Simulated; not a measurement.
# Co2N4C2, r2SCAN: a self-consistent calculation at fixed positions

Program: an electronic-structure code (development build), plane waves with its own PAW datasets. The cell is strained, with displaced atoms. It was generated, and needn't be a real material.

## Input

Lengths are in Å, energies in eV and positions fractional. Keys for the starting density, mixing and convergence are left out.

```yaml
crystal:
  lattice:
    - [1.656536, 2.844864, 0.011704]
    - [-1.648942, 2.84048, 0.010448]
    - [0.003671, 0.037377, 9.64408]
  atoms:
    - { symbol: Co, position: [0.012634, 0.993434, 0.497603] }
    - { symbol: Co, position: [0.96096, 0.032125, 0.003162] }
    - { symbol: "N", position: [0.666102, 0.653196, 0.385979] }
    - { symbol: "N", position: [0.32003, 0.32877, 0.8778] }
    - { symbol: "N", position: [0.657132, 0.670278, 0.113155] }
    - { symbol: "N", position: [0.302806, 0.350228, 0.610186] }
    - { symbol: C, position: [0.657146, 0.682687, 0.244889] }
    - { symbol: C, position: [0.346883, 0.336226, 0.752213] }
kpoints:
  mp_grid: { grid: [6, 6, 2], shift: [0.5, 0.5, 0.5] }
magnetization:
  spin_polarized: false
scf:
  occupations: { method: fermi_dirac }
  lower_state_search: "off"
hamiltonian:
  pseudopotentials: { kind: paw }
  xc: r2scan
basis:
  ecutwfc: 500
```

## Result

- Free energy: -12301.3872 eV per cell, -1537.6734 eV per atom (its zero depends on the PAW datasets)
- Energy extrapolated to zero smearing: -12301.2959 eV per cell
- Valence electrons: 62
- k-points at the start of the run: 36
- Spin: not polarised

Electrons near each atom are the smooth valence density's integral over a sphere (radii in Å: Co 1.39, N 1.02, C 1.06). The spheres may overlap, only waves up to 11 Å⁻¹ are summed, and the values aren't ionic charges.

| Atom | Electrons |
|---|---|
| Co 1 | 16.39 |
| Co 2 | 16.33 |
| N 3 | 5.05 |
| N 4 | 5.32 |
| N 5 | 5.23 |
| N 6 | 5.03 |
| C 7 | 4.65 |
| C 8 | 4.81 |

Long-wave Fourier components of the smooth valence density, as the integral over the cell of the density times exp(-iG·r), in electrons:

| h k l | d, Å | Re | Im |
|---|---|---|---|
| 0 0 1 | 9.644 | -0.07 | -0.45 |
| 0 0 2 | 4.822 | 25.8 | -0.19 |
| 0 0 3 | 3.215 | -0.93 | -1.60 |
| 1 0 0 | 2.861 | 15.9 | 1.53 |
| 0 1 0 | 2.854 | 15.4 | -1.84 |
| 1 1 0 | 2.843 | 15.8 | -0.32 |
| 1 0 1 | 2.746 | 9.85 | 4.21 |
| 0 1 1 | 2.739 | 10.6 | -3.45 |
| 1 0 -1 | 2.739 | -11.1 | 3.95 |
| 0 1 -1 | 2.735 | -9.96 | -2.10 |
| 1 1 1 | 2.732 | -10.4 | 0.03 |
| 1 1 -1 | 2.721 | 10.2 | 1.64 |
| 1 0 2 | 2.465 | 23.4 | 1.68 |
| 0 1 2 | 2.460 | 23.4 | -1.75 |

This state isn't known to be the ground state. Spin polarisation was switched off, and a magnetic state may lie much lower.
